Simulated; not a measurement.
# Sn2Ho2Au2Ba4C2Ga2N2, PBE: a self-consistent calculation at fixed positions

Program: an electronic-structure code (development build), plane waves with its own PAW datasets. The cell is a stack of two films. It was generated, and needn't be a real material.

## Input

Lengths are in Å, energies in eV and positions fractional. Keys for the starting density, mixing and convergence are left out.

```yaml
crystal:
  lattice:
    - [4.375777, 0.104696, 0.052175]
    - [0.197097, 8.240825, 0.028264]
    - [0.14096, 0.040563, 11.64161]
  atoms:
    - { symbol: Sn, position: [0.562783, 0.7676, 0.04424] }
    - { symbol: Sn, position: [0.062317, 0.259704, 0.164716] }
    - { symbol: Ho, position: [0.576695, 0.541349, 0.267333] }
    - { symbol: Ho, position: [0.570494, 0.027364, 0.26765] }
    - { symbol: Au, position: [0.586307, 0.355923, 0.056631] }
    - { symbol: Au, position: [0.050911, 0.863093, 0.154585] }
    - { symbol: Ba, position: [0.51877, 0.450548, 0.675332] }
    - { symbol: Ba, position: [0.058816, 0.278101, 0.904506] }
    - { symbol: Ba, position: [0.533663, 0.040399, 0.678615] }
    - { symbol: Ba, position: [0.005925, 0.685154, 0.892012] }
    - { symbol: C, position: [0.528405, 0.229387, 0.401567] }
    - { symbol: C, position: [0.002032, 0.757975, 0.593222] }
    - { symbol: Ga, position: [0.465148, 0.742669, 0.482848] }
    - { symbol: Ga, position: [0.970431, 0.227762, 0.500681] }
    - { symbol: "N", position: [0.543009, 0.496621, 0.892959] }
    - { symbol: "N", position: [0.962671, 0.242498, 0.691686] }
kpoints:
  mp_grid: { grid: [4, 3, 2], shift: [0.5, 0.5, 0.5] }
magnetization:
  spin_polarized: false
scf:
  occupations: { method: fermi_dirac }
  lower_state_search: "off"
hamiltonian:
  pseudopotentials: { kind: paw }
  xc: pbe
basis:
  ecutwfc: 420
```

## Result

- Free energy: -93609.4814 eV per cell, -5850.5926 eV per atom (its zero depends on the PAW datasets)
- Energy extrapolated to zero smearing: -93608.6981 eV per cell
- Valence electrons: 192
- k-points at the start of the run: 12
- Spin: not polarised

Electrons near each atom are the smooth valence density's integral over a sphere (radii in Å: Sn 1.40, Ho 1.40, Au 1.40, Ba 1.40, C 1.06, Ga 1.40, N 1.02). The spheres may overlap, only waves up to 11 Å⁻¹ are summed, and the values aren't ionic charges.

| Atom | Electrons |
|---|---|
| Sn 1 | 12.49 |
| Sn 2 | 12.42 |
| Ho 3 | 18.87 |
| Ho 4 | 19.04 |
| Au 5 | 18.12 |
| Au 6 | 17.96 |
| Ba 7 | 7.48 |
| Ba 8 | 7.60 |
| Ba 9 | 7.42 |
| Ba 10 | 7.58 |
| C 11 | 3.35 |
| C 12 | 3.17 |
| Ga 13 | 11.75 |
| Ga 14 | 11.78 |
| N 15 | 4.68 |
| N 16 | 4.70 |

Long-wave Fourier components of the smooth valence density, as its integral over the cell times exp(-iG·r), in electrons:

| h k l | d, Å | Re | Im |
|---|---|---|---|
| 0 0 1 | 11.639 | 19.9 | -43.4 |
| 0 1 0 | 8.234 | -5.89 | -8.94 |
| 0 1 1 | 6.741 | -5.88 | -8.50 |
| 0 1 -1 | 6.703 | -17.5 | 13.8 |
| 0 0 2 | 5.819 | -6.10 | -29.0 |
| 0 1 2 | 4.766 | -13.9 | -6.68 |
| 0 1 -2 | 4.739 | -7.95 | 15.1 |
| 1 0 0 | 4.371 | -28.2 | 19.7 |
| 1 0 1 | 4.124 | 12.3 | 21.5 |
| 0 2 0 | 4.117 | -22.9 | 12.5 |
| 1 0 -1 | 4.060 | -5.80 | -16.2 |
| 1 1 0 | 3.939 | 22.5 | -21.8 |
| 0 2 1 | 3.889 | 2.61 | 15.9 |
| 0 0 3 | 3.880 | -10.0 | 12.7 |

This state isn't known to be the ground state.
